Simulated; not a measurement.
# Rb2Ag2Br4, PBE: a self-consistent calculation at fixed positions

Program: an electronic-structure code (development build), plane waves with its own PAW datasets. The cell is a known structure type with other elements put in, then strained and with its atoms displaced. It was generated, and needn't be a real material.

## Input

Lengths are in Å, energies in eV and positions fractional. Keys for the starting density, mixing and convergence are left out.

```yaml
crystal:
  lattice:
    - [0.013973, 4.570425, 0.008934]
    - [10.031908, -2.254835, 0.049267]
    - [-0.032126, -0.011612, -5.826799]
  atoms:
    - { symbol: Rb, position: [0.578684, 0.145469, 0.783828] }
    - { symbol: Rb, position: [0.397243, 0.827022, 0.235934] }
    - { symbol: Ag, position: [0.183084, 0.42638, 0.298584] }
    - { symbol: Ag, position: [0.806167, 0.60159, 0.706927] }
    - { symbol: Br, position: [0.978068, 0.885384, 0.786948] }
    - { symbol: Br, position: [0.061773, 0.135205, 0.267176] }
    - { symbol: Br, position: [0.271411, 0.436001, 0.75416] }
    - { symbol: Br, position: [0.780556, 0.559441, 0.243782] }
kpoints:
  mp_grid: { grid: [4, 2, 3], shift: [0.5, 0.0, 0.0] }
magnetization:
  spin_polarized: false
scf:
  occupations: { method: fermi_dirac, width: 0.0671 }
  lower_state_search: "off"
hamiltonian:
  pseudopotentials: { kind: paw }
  xc: pbe
basis:
  ecutwfc: 420
```

## Result

- Free energy: -32856.5443 eV per cell, -4107.0680 eV per atom (its zero depends on the PAW datasets)
- Energy extrapolated to zero smearing: -32856.5443 eV per cell
- Valence electrons: 84
- k-points at the start of the run: 12
- Spin: not polarised

Electrons near each atom are the smooth valence density's integral over a sphere (radii in Å: Rb 1.40, Ag 1.40, Br 1.40). The spheres may overlap, only waves up to 11 Å⁻¹ are summed, and the values aren't ionic charges.

| Atom | Electrons |
|---|---|
| Rb 1 | 7.44 |
| Rb 2 | 7.44 |
| Ag 3 | 17.95 |
| Ag 4 | 17.88 |
| Br 5 | 6.07 |
| Br 6 | 6.06 |
| Br 7 | 6.09 |
| Br 8 | 6.14 |

Long-wave Fourier components of the smooth valence density, as its integral over the cell times exp(-iG·r), in electrons:

| h k l | d, Å | Re | Im |
|---|---|---|---|
| 0 1 0 | 10.038 | -24.9 | 2.66 |
| 0 0 1 | 5.827 | -6.41 | -0.08 |
| 0 1 -1 | 5.063 | 18.1 | -2.30 |
| 0 2 0 | 5.019 | 16.5 | -3.33 |
| 0 1 1 | 5.016 | 0.28 | 2.84 |
| 1 0 0 | 4.462 | 11.2 | -1.60 |
| 1 -1 0 | 4.450 | 5.74 | -0.36 |
| 0 2 -1 | 3.823 | -24.1 | 2.59 |
| 1 1 0 | 3.785 | -22.6 | 1.02 |
| 0 2 1 | 3.783 | 16.2 | -0.80 |
| 1 -2 0 | 3.764 | -23.2 | -2.78 |
| 1 0 -1 | 3.553 | 21.0 | 3.08 |
| 1 -1 -1 | 3.539 | -29.4 | -5.80 |
| 1 -1 1 | 3.534 | 25.1 | 2.67 |

This state isn't known to be the ground state.
